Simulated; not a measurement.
# La2B4C4, a composed functional: a self-consistent calculation at fixed positions

Program: an electronic-structure code (development build), plane waves with its own PAW datasets. The cell matches entry 1526157 of the Crystallography Open Database, at 1.006 times its volume per atom.

## Input

Lengths are in Å, energies in eV and positions fractional. Keys for the starting density, mixing and convergence are left out.

```yaml
crystal:
  lattice:
    - [5.413122, 0.0, 0.0]
    - [0.0, 5.413122, 0.0]
    - [0.0, 0.0, 3.966851]
  atoms:
    - { symbol: La, position: [0.0, 0.0, 0.0] }
    - { symbol: La, position: [0.5, 0.5, 0.0] }
    - { symbol: B, position: [0.3613, 0.8613, 0.5] }
    - { symbol: B, position: [0.1387, 0.3613, 0.5] }
    - { symbol: B, position: [0.6387, 0.1387, 0.5] }
    - { symbol: B, position: [0.8613, 0.6387, 0.5] }
    - { symbol: C, position: [0.1601, 0.6601, 0.5] }
    - { symbol: C, position: [0.3399, 0.1601, 0.5] }
    - { symbol: C, position: [0.8399, 0.3399, 0.5] }
    - { symbol: C, position: [0.6601, 0.8399, 0.5] }
kpoints:
  mp_grid: { grid: [4, 4, 5], shift: [0.0, 0.0, 0.0] }
magnetization:
  spin_polarized: false
scf:
  occupations: { method: tetrahedron }
  lower_state_search: "off"
hamiltonian:
  pseudopotentials: { kind: paw }
  xc: { exchange: r2scan, correlation: pbe }
basis:
  ecutwfc: 500
```

## Result

- Free energy: -14167.2753 eV per cell, -1416.7275 eV per atom (its zero depends on the PAW datasets)
- Valence electrons: 50
- k-points at the start of the run: 18
- Spin: not polarised

Electrons near each atom are the smooth valence density's integral over a sphere (radii in Å: La 1.40, B 1.15, C 1.06). The spheres may overlap, only waves up to 11 Å⁻¹ are summed, and the values aren't ionic charges.

| Atom | Electrons |
|---|---|
| La 1 | 8.27 |
| La 2 | 8.27 |
| B 3 | 3.73 |
| B 4 | 3.73 |
| B 5 | 3.73 |
| B 6 | 3.73 |
| C 7 | 4.29 |
| C 8 | 4.29 |
| C 9 | 4.29 |
| C 10 | 4.29 |

Long-wave Fourier components of the smooth valence density, as its integral over the cell times exp(-iG·r), in electrons:

| h k l | d, Å | Re | Im |
|---|---|---|---|
| 0 0 1 | 3.967 | -7.99 | 0.00 |
| 1 1 0 | 3.828 | 4.88 | 0.00 |
| 1 -1 0 | 3.828 | 4.88 | 0.00 |
| 1 1 1 | 2.755 | 11.3 | 0.00 |
| 1 1 -1 | 2.755 | 11.3 | 0.00 |
| 1 -1 1 | 2.755 | 11.3 | 0.00 |
| 1 -1 -1 | 2.755 | 11.3 | 0.00 |
| 0 2 0 | 2.707 | 1.78 | 0.00 |
| 2 0 0 | 2.707 | 1.78 | 0.00 |
| 1 2 0 | 2.421 | -2.94 | 0.00 |
| 1 -2 0 | 2.421 | 2.94 | 0.00 |
| 2 1 0 | 2.421 | 2.94 | 0.00 |
| 2 -1 0 | 2.421 | -2.94 | 0.00 |
| 0 2 1 | 2.236 | 7.53 | 0.00 |

This state isn't known to be the ground state.
